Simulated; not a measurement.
# O2S2Ag2Pd2, PBE: a self-consistent calculation at fixed positions

Program: an electronic-structure code (development build), plane waves with its own PAW datasets. The cell is a known structure type with other elements put in, at an estimated volume. It was generated, and needn't be a real material.

## Input

Lengths are in Å, energies in eV and positions fractional. Keys for the starting density, mixing and convergence are left out.

```yaml
crystal:
  lattice:
    - [3.790352, 0.0, 0.0]
    - [0.0, 3.790352, 0.0]
    - [0.0, 0.0, 8.078587]
  atoms:
    - { symbol: O, position: [0.25, 0.75, 0.0] }
    - { symbol: O, position: [0.75, 0.25, 0.0] }
    - { symbol: S, position: [0.25, 0.25, 0.661] }
    - { symbol: S, position: [0.75, 0.75, 0.339] }
    - { symbol: Ag, position: [0.25, 0.25, 0.1478] }
    - { symbol: Ag, position: [0.75, 0.75, 0.8522] }
    - { symbol: Pd, position: [0.25, 0.75, 0.5] }
    - { symbol: Pd, position: [0.75, 0.25, 0.5] }
kpoints:
  mp_grid: { grid: [5, 5, 3], shift: [0.5, 0.5, 0.5] }
magnetization:
  spin_polarized: false
scf:
  occupations: { method: fermi_dirac }
  lower_state_search: "off"
hamiltonian:
  pseudopotentials: { kind: paw }
  xc: pbe
basis:
  ecutwfc: 420
```

## Result

- Free energy: -32058.2215 eV per cell, -4007.2777 eV per atom (its zero depends on the PAW datasets)
- Energy extrapolated to zero smearing: -32058.1008 eV per cell
- Valence electrons: 98
- k-points at the start of the run: 12
- Spin: not polarised

Electrons near each atom are the smooth valence density's integral over a sphere (radii in Å: O 0.95, S 1.32, Ag 1.40, Pd 1.40). The spheres may overlap, only waves up to 11 Å⁻¹ are summed, and the values aren't ionic charges.

| Atom | Electrons |
|---|---|
| O 1 | 5.44 |
| O 2 | 5.44 |
| S 3 | 5.64 |
| S 4 | 5.64 |
| Ag 5 | 17.96 |
| Ag 6 | 17.96 |
| Pd 7 | 17.84 |
| Pd 8 | 17.84 |

Long-wave Fourier components of the smooth valence density, as its integral over the cell times exp(-iG·r), in electrons:

| h k l | d, Å | Re | Im |
|---|---|---|---|
| 0 0 1 | 8.079 | -6.30 | 0.00 |
| 0 0 2 | 4.039 | 26.3 | 0.00 |
| 0 1 1 | 3.431 | -16.7 | 0.00 |
| 0 1 -1 | 3.431 | 16.7 | 0.00 |
| 1 0 1 | 3.431 | -16.7 | 0.00 |
| 1 0 -1 | 3.431 | 16.7 | 0.00 |
| 0 1 2 | 2.764 | -26.6 | 0.00 |
| 0 1 -2 | 2.764 | 26.6 | 0.00 |
| 1 0 2 | 2.764 | -26.6 | 0.00 |
| 1 0 -2 | 2.764 | 26.6 | 0.00 |
| 0 0 3 | 2.693 | -30.7 | 0.00 |
| 1 1 0 | 2.680 | 1.98 | 0.00 |
| 1 -1 0 | 2.680 | -1.98 | 0.00 |
| 1 1 1 | 2.544 | -23.5 | 0.00 |

This state isn't known to be the ground state.
